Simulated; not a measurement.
# NaRhZr2Cl11, PBE: a self-consistent calculation at fixed positions

Program: an electronic-structure code (development build), plane waves with its own PAW datasets. The cell is a known structure type with other elements put in, at an estimated volume. It was generated, and needn't be a real material.

## Input

Lengths are in Å, energies in eV and positions fractional. Keys for the starting density, mixing and convergence are left out.

```yaml
crystal:
  lattice:
    - [5.614502, 4.170172, 0.0]
    - [5.614502, -4.170172, 0.0]
    - [4.243459, 0.0, -8.616258]
  atoms:
    - { symbol: Na, position: [0.0, 0.0, 0.0] }
    - { symbol: Rh, position: [0.0, 0.0, 0.5] }
    - { symbol: Zr, position: [0.50364, 0.50364, 0.76538] }
    - { symbol: Zr, position: [0.49636, 0.49636, 0.23462] }
    - { symbol: Cl, position: [0.5, 0.5, 0.5] }
    - { symbol: Cl, position: [0.3301, 0.6699, 0.0] }
    - { symbol: Cl, position: [0.6699, 0.3301, 0.0] }
    - { symbol: Cl, position: [0.2504, 0.2504, 0.3503] }
    - { symbol: Cl, position: [0.7496, 0.7496, 0.6497] }
    - { symbol: Cl, position: [0.2665, 0.2665, 0.8906] }
    - { symbol: Cl, position: [0.7335, 0.7335, 0.1094] }
    - { symbol: Cl, position: [0.2219, 0.8067, 0.6905] }
    - { symbol: Cl, position: [0.1933, 0.7781, 0.3095] }
    - { symbol: Cl, position: [0.7781, 0.1933, 0.3095] }
    - { symbol: Cl, position: [0.8067, 0.2219, 0.6905] }
kpoints:
  mp_grid: { grid: [3, 3, 2], shift: [0.0, 0.0, 0.0] }
magnetization:
  spin_polarized: false
scf:
  occupations: { method: fermi_dirac }
  lower_state_search: "off"
hamiltonian:
  pseudopotentials: { kind: paw }
  xc: pbe
basis:
  ecutwfc: 420
```

## Result

- Free energy: -28152.1671 eV per cell, -1876.8111 eV per atom (its zero depends on the PAW datasets)
- Energy extrapolated to zero smearing: -28152.0720 eV per cell
- Valence electrons: 127
- k-points at the start of the run: 8
- Spin: not polarised

Electrons near each atom are the smooth valence density's integral over a sphere (radii in Å: Na 1.40, Rh 1.40, Zr 1.40, Cl 1.28). The spheres may overlap, only waves up to 11 Å⁻¹ are summed, and the values aren't ionic charges.

| Atom | Electrons |
|---|---|
| Na 1 | 8.22 |
| Rh 2 | 15.79 |
| Zr 3 | 9.92 |
| Zr 4 | 9.92 |
| Cl 5 | 6.28 |
| Cl 6 | 6.27 |
| Cl 7 | 6.27 |
| Cl 8 | 6.23 |
| Cl 9 | 6.23 |
| Cl 10 | 6.25 |
| Cl 11 | 6.25 |
| Cl 12 | 6.22 |
| Cl 13 | 6.22 |
| Cl 14 | 6.22 |
| Cl 15 | 6.22 |

Long-wave Fourier components of the smooth valence density, as its integral over the cell times exp(-iG·r), in electrons:

| h k l | d, Å | Re | Im |
|---|---|---|---|
| 0 0 1 | 8.616 | -6.00 | 0.00 |
| 0 1 0 | 6.424 | -3.18 | 0.00 |
| 1 0 0 | 6.424 | -3.18 | 0.00 |
| 0 1 1 | 6.028 | -13.6 | 0.00 |
| 1 0 1 | 6.028 | -13.6 | 0.00 |
| 1 1 1 | 5.545 | -6.18 | 0.00 |
| 1 1 0 | 5.037 | 55.2 | 0.00 |
| 0 1 -1 | 4.570 | -8.48 | 0.00 |
| 1 0 -1 | 4.570 | -8.48 | 0.00 |
| 1 1 2 | 4.361 | 2.35 | 0.00 |
| 0 0 2 | 4.308 | 4.31 | 0.00 |
| 1 -1 0 | 4.170 | 38.1 | 0.00 |
| 0 1 2 | 4.161 | 40.4 | 0.00 |
| 1 0 2 | 4.161 | 40.4 | 0.00 |

This state isn't known to be the ground state.
